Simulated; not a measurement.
# Os2Si2La, PBE: a self-consistent calculation at fixed positions

Program: an electronic-structure code (development build), plane waves with its own PAW datasets. The cell is strained, with displaced atoms. It was generated, and needn't be a real material.

## Input

Lengths are in Å, energies in eV and positions fractional. Keys for the starting density, mixing and convergence are left out.

```yaml
crystal:
  lattice:
    - [-0.083897, 4.26611, 0.008795]
    - [4.455722, -0.083897, -0.050026]
    - [2.245837, 2.080572, -5.129047]
  atoms:
    - { symbol: Os, position: [0.740974, 0.273627, 0.474227] }
    - { symbol: Os, position: [0.245103, 0.750604, 0.508752] }
    - { symbol: Si, position: [0.379009, 0.365186, 0.26785] }
    - { symbol: Si, position: [0.615306, 0.617028, 0.746734] }
    - { symbol: La, position: [0.971445, 0.010815, 0.018053] }
kpoints:
  mp_grid: { grid: [5, 5, 4], shift: [0.0, 0.5, 0.5] }
magnetization:
  spin_polarized: false
scf:
  occupations: { method: gaussian, width: 0.0196 }
  lower_state_search: "off"
hamiltonian:
  pseudopotentials: { kind: paw }
  xc: pbe
basis:
  ecutwfc: 420
```

## Result

- Free energy: -30293.3573 eV per cell, -6058.6715 eV per atom (its zero depends on the PAW datasets)
- Energy extrapolated to zero smearing: -30293.3568 eV per cell
- Valence electrons: 51
- k-points at the start of the run: 50
- Spin: not polarised

Electrons near each atom are the smooth valence density's integral over a sphere (radii in Å: Os 1.40, Si 1.40, La 1.40). The spheres may overlap, only waves up to 11 Å⁻¹ are summed, and the values aren't ionic charges.

| Atom | Electrons |
|---|---|
| Os 1 | 14.91 |
| Os 2 | 14.86 |
| Si 3 | 3.89 |
| Si 4 | 3.61 |
| La 5 | 8.20 |

Long-wave Fourier components of the smooth valence density, as its integral over the cell times exp(-iG·r), in electrons:

| h k l | d, Å | Re | Im |
|---|---|---|---|
| 0 0 1 | 5.107 | -18.9 | -2.25 |
| 0 1 1 | 4.116 | 2.47 | -1.12 |
| 0 1 0 | 4.048 | 1.52 | -0.45 |
| 1 0 0 | 3.940 | 2.67 | 1.00 |
| 1 0 1 | 3.930 | 6.28 | 0.73 |
| 1 -1 0 | 3.140 | -12.3 | -1.35 |
| 1 1 1 | 3.022 | -12.1 | -0.34 |
| 0 1 2 | 2.735 | 6.86 | -0.94 |
| 1 -1 -1 | 2.698 | 19.1 | 2.23 |
| 0 1 -1 | 2.675 | 7.17 | -0.12 |
| 1 0 -1 | 2.665 | 2.56 | 0.98 |
| 1 0 2 | 2.656 | 0.71 | -0.80 |
| 1 -1 1 | 2.653 | 18.1 | 3.14 |
| 1 1 2 | 2.616 | 18.0 | 0.82 |

This state isn't known to be the ground state.
